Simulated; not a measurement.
# K4P2S8Co2, PBE: a self-consistent calculation at fixed positions

Program: an electronic-structure code (development build), plane waves with its own PAW datasets. The cell is a slab in vacuum. It was generated, and needn't be a real material.

## Input

Lengths are in Å, energies in eV and positions fractional. Keys for the starting density, mixing and convergence are left out.

```yaml
crystal:
  lattice:
    - [6.710395, 0.0, 0.0]
    - [0.022015, -6.314104, 0.0]
    - [0.0, 0.0, 24.67904876]
  atoms:
    - { symbol: K, position: [0.216755, 0.420047, 0.59300822] }
    - { symbol: K, position: [0.744345, 0.538032, 0.3444217] }
    - { symbol: P, position: [0.24091, 0.252446, 0.38514629] }
    - { symbol: P, position: [0.726806, 0.697716, 0.54986931] }
    - { symbol: S, position: [0.234799, 0.279305, 0.46695499] }
    - { symbol: S, position: [0.738826, 0.673869, 0.46988076] }
    - { symbol: S, position: [0.982346, 0.870652, 0.5660385] }
    - { symbol: S, position: [0.504009, 0.089037, 0.36848521] }
    - { symbol: S, position: [0.985493, 0.085114, 0.36989168] }
    - { symbol: S, position: [0.469685, 0.876272, 0.56714714] }
    - { symbol: Co, position: [0.465326, 0.949309, 0.6555783] }
    - { symbol: Co, position: [0.9633, 0.949289, 0.65294511] }
    - { symbol: K, position: [0.238938, 0.774077, 0.4544509] }
    - { symbol: K, position: [0.730745, 0.18247, 0.48181172] }
    - { symbol: S, position: [0.25014, 0.524559, 0.34715418] }
    - { symbol: S, position: [0.721076, 0.429814, 0.59079096] }
kpoints:
  mp_grid: { grid: [3, 3, 1], shift: [0.5, 0.0, 0.0] }
magnetization:
  spin_polarized: false
scf:
  occupations: { method: fermi_dirac }
  lower_state_search: "off"
hamiltonian:
  pseudopotentials: { kind: paw }
  xc: pbe
efield:
  axis: 3
  dipole_correction: true
basis:
  ecutwfc: 420
```

## Result

- Free energy: -25134.3215 eV per cell, -1570.8951 eV per atom (its zero depends on the PAW datasets)
- Energy extrapolated to zero smearing: -25133.9378 eV per cell
- Valence electrons: 128
- k-points at the start of the run: 5
- Spin: not polarised

Electrons near each atom are the smooth valence density's integral over a sphere (radii in Å: K 1.40, P 1.39, S 1.32, Co 1.39). The spheres may overlap, only waves up to 11 Å⁻¹ are summed, and the values aren't ionic charges.

| Atom | Electrons |
|---|---|
| K 1 | 7.81 |
| K 2 | 7.80 |
| P 3 | 5.74 |
| P 4 | 5.73 |
| S 5 | 5.47 |
| S 6 | 5.51 |
| S 7 | 5.48 |
| S 8 | 5.34 |
| S 9 | 5.37 |
| S 10 | 5.44 |
| Co 11 | 16.07 |
| Co 12 | 16.10 |
| K 13 | 7.86 |
| K 14 | 7.86 |
| S 15 | 5.50 |
| S 16 | 5.49 |

Long-wave Fourier components of the smooth valence density, as its integral over the cell times exp(-iG·r), in electrons:

| h k l | d, Å | Re | Im |
|---|---|---|---|
| 0 0 1 | 24.679 | -96.2 | 12.2 |
| 0 0 2 | 12.339 | 26.1 | -14.9 |
| 0 0 3 | 8.226 | 30.0 | 6.28 |
| 1 0 0 | 6.710 | -0.25 | 0.26 |
| 1 0 1 | 6.475 | -1.35 | -0.46 |
| 1 0 -1 | 6.475 | 1.37 | -0.57 |
| 0 1 0 | 6.314 | 21.6 | 8.27 |
| 0 0 4 | 6.170 | -37.6 | 6.64 |
| 0 1 1 | 6.117 | -24.7 | 19.0 |
| 0 1 -1 | 6.117 | -0.45 | -29.9 |
| 1 0 2 | 5.895 | 3.60 | 1.18 |
| 1 0 -2 | 5.895 | -3.13 | 1.84 |
| 0 1 2 | 5.621 | 8.69 | -24.6 |
| 0 1 -2 | 5.621 | -21.8 | 24.2 |

This state isn't known to be the ground state.
